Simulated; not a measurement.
# Cd2Se2O6, LDA with spin-orbit coupling: a self-consistent calculation at fixed positions

Program: an electronic-structure code (development build), plane waves with its own PAW datasets. The cell is a known structure type with other elements put in, at an estimated volume. It was generated, and needn't be a real material.

## Input

Lengths are in Å, energies in eV and positions fractional. Keys for the starting density, mixing and convergence are left out.

```yaml
crystal:
  lattice:
    - [4.35952, 0.0, 0.0]
    - [0.0, 5.290201, 0.0]
    - [-1.812784, 0.0, 6.101486]
  atoms:
    - { symbol: Cd, position: [0.6386, 0.25, 0.3011] }
    - { symbol: Cd, position: [0.3614, 0.75, 0.6989] }
    - { symbol: Se, position: [0.0847, 0.75, 0.1634] }
    - { symbol: Se, position: [0.9153, 0.25, 0.8366] }
    - { symbol: O, position: [0.704, 0.75, 0.124] }
    - { symbol: O, position: [0.296, 0.25, 0.876] }
    - { symbol: O, position: [0.199, 0.512, 0.338] }
    - { symbol: O, position: [0.801, 0.012, 0.662] }
    - { symbol: O, position: [0.801, 0.488, 0.662] }
    - { symbol: O, position: [0.199, 0.988, 0.338] }
kpoints:
  mp_grid: { grid: [4, 4, 3], shift: [0.5, 0.0, 0.5] }
magnetization:
  noncollinear: true
  spin_orbit: true
scf:
  occupations: { method: fermi_dirac }
hamiltonian:
  pseudopotentials: { kind: paw_fr }
  xc: lda
basis:
  ecutwfc: 420
```

## Result

- Free energy: -30331.8025 eV per cell, -3033.1803 eV per atom (its zero depends on the PAW datasets)
- Energy extrapolated to zero smearing: -30331.8025 eV per cell
- Valence electrons: 108
- k-points at the start of the run: 18
- Spin: spinor wavefunctions, with every site's spin moment under 0.01 μB

Electrons near each atom are the smooth valence density's integral over a sphere (radii in Å: Cd 1.40, Se 1.40, O 0.95). The spheres may overlap, only waves up to 11 Å⁻¹ are summed, and the values aren't ionic charges.

| Atom | Electrons |
|---|---|
| Cd 1 | 18.37 |
| Cd 2 | 18.37 |
| Se 3 | 17.55 |
| Se 4 | 17.55 |
| O 5 | 5.80 |
| O 6 | 5.80 |
| O 7 | 5.74 |
| O 8 | 5.74 |
| O 9 | 5.74 |
| O 10 | 5.74 |

Long-wave Fourier components of the smooth valence density, as its integral over the cell times exp(-iG·r), in electrons:

| h k l | d, Å | Re | Im |
|---|---|---|---|
| 0 0 1 | 6.101 | -0.41 | 0.00 |
| 1 0 0 | 4.179 | 4.71 | 0.00 |
| 1 0 -1 | 4.023 | 9.64 | 0.00 |
| 0 1 1 | 3.997 | -0.05 | 0.00 |
| 0 1 -1 | 3.997 | 0.05 | 0.00 |
| 1 1 0 | 3.279 | 25.4 | 0.00 |
| 1 -1 0 | 3.279 | -25.4 | 0.00 |
| 1 1 -1 | 3.202 | -39.6 | 0.00 |
| 1 -1 -1 | 3.202 | 39.6 | 0.00 |
| 1 0 1 | 3.065 | 12.2 | 0.00 |
| 0 0 2 | 3.051 | -39.3 | 0.00 |
| 1 0 -2 | 2.886 | 1.21 | 0.00 |
| 1 1 1 | 2.652 | 21.2 | 0.00 |
| 1 -1 1 | 2.652 | -21.2 | 0.00 |

This state isn't known to be the ground state.
